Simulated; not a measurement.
# CH4, B3LYP: a self-consistent calculation at fixed positions

Program: an electronic-structure code (development build), plane waves with its own PAW datasets. The system is an isolated atom, molecule or cluster in a periodic box.

## Input

Lengths are in Å, energies in eV and positions fractional. Keys for the starting density, mixing and convergence are left out.

```yaml
crystal:
  lattice:
    - [12.897444, 0.0, 0.0]
    - [0.0, 12.979754, 0.0]
    - [0.0, 0.0, 12.624636]
  atoms:
    - { symbol: C, position: [0.482609118, 0.512508414, 0.511476492] }
    - { symbol: H, position: [0.475559511, 0.426604158, 0.547873717] }
    - { symbol: H, position: [0.47424463, 0.573395842, 0.561395908] }
    - { symbol: H, position: [0.570673307, 0.510793411, 0.473820679] }
    - { symbol: H, position: [0.429326693, 0.514495249, 0.438604092] }
kpoints:
  mp_grid: { grid: [1, 1, 1], shift: [0, 0, 0] }
magnetization:
  spin_polarized: false
scf:
  occupations: { method: gaussian, width: 0.0118 }
hamiltonian:
  pseudopotentials: { kind: paw }
  xc: b3lyp
basis:
  ecutwfc: 420
```

## Result

- Free energy: -317.0740 eV per cell, -63.4148 eV per atom (its zero depends on the PAW datasets)
- Valence electrons: 8
- k-points at the start of the run: 1
- Spin: not polarised

Electrons near each atom are the smooth valence density's integral over a sphere (radii in Å: C 1.06, H 0.66). The spheres may overlap, only waves up to 11 Å⁻¹ are summed, and the values aren't ionic charges.

| Atom | Electrons |
|---|---|
| C 1 | 4.35 |
| H 2 | 0.75 |
| H 3 | 0.97 |
| H 4 | 0.73 |
| H 5 | 0.81 |

Long-wave Fourier components of the smooth valence density, as its integral over the cell times exp(-iG·r), in electrons:

| h k l | d, Å | Re | Im |
|---|---|---|---|
| 0 1 0 | 12.980 | -7.58 | 0.46 |
| 1 0 0 | 12.897 | -7.55 | -0.73 |
| 0 0 1 | 12.625 | -7.57 | 0.41 |
| 1 1 0 | 9.149 | 7.19 | 0.25 |
| 1 -1 0 | 9.149 | 7.11 | 1.11 |
| 0 1 1 | 9.050 | 7.17 | -0.77 |
| 0 1 -1 | 9.050 | 7.18 | -0.09 |
| 1 0 1 | 9.022 | 7.19 | 0.23 |
| 1 0 -1 | 9.022 | 7.10 | 1.10 |
| 1 1 1 | 7.408 | -6.84 | 0.14 |
| 1 1 -1 | 7.408 | -6.79 | -0.58 |
| 1 -1 1 | 7.408 | -6.79 | -0.66 |
| 1 -1 -1 | 7.408 | -6.70 | -1.39 |
| 0 2 0 | 6.490 | 6.44 | -0.84 |

This state isn't known to be the ground state.
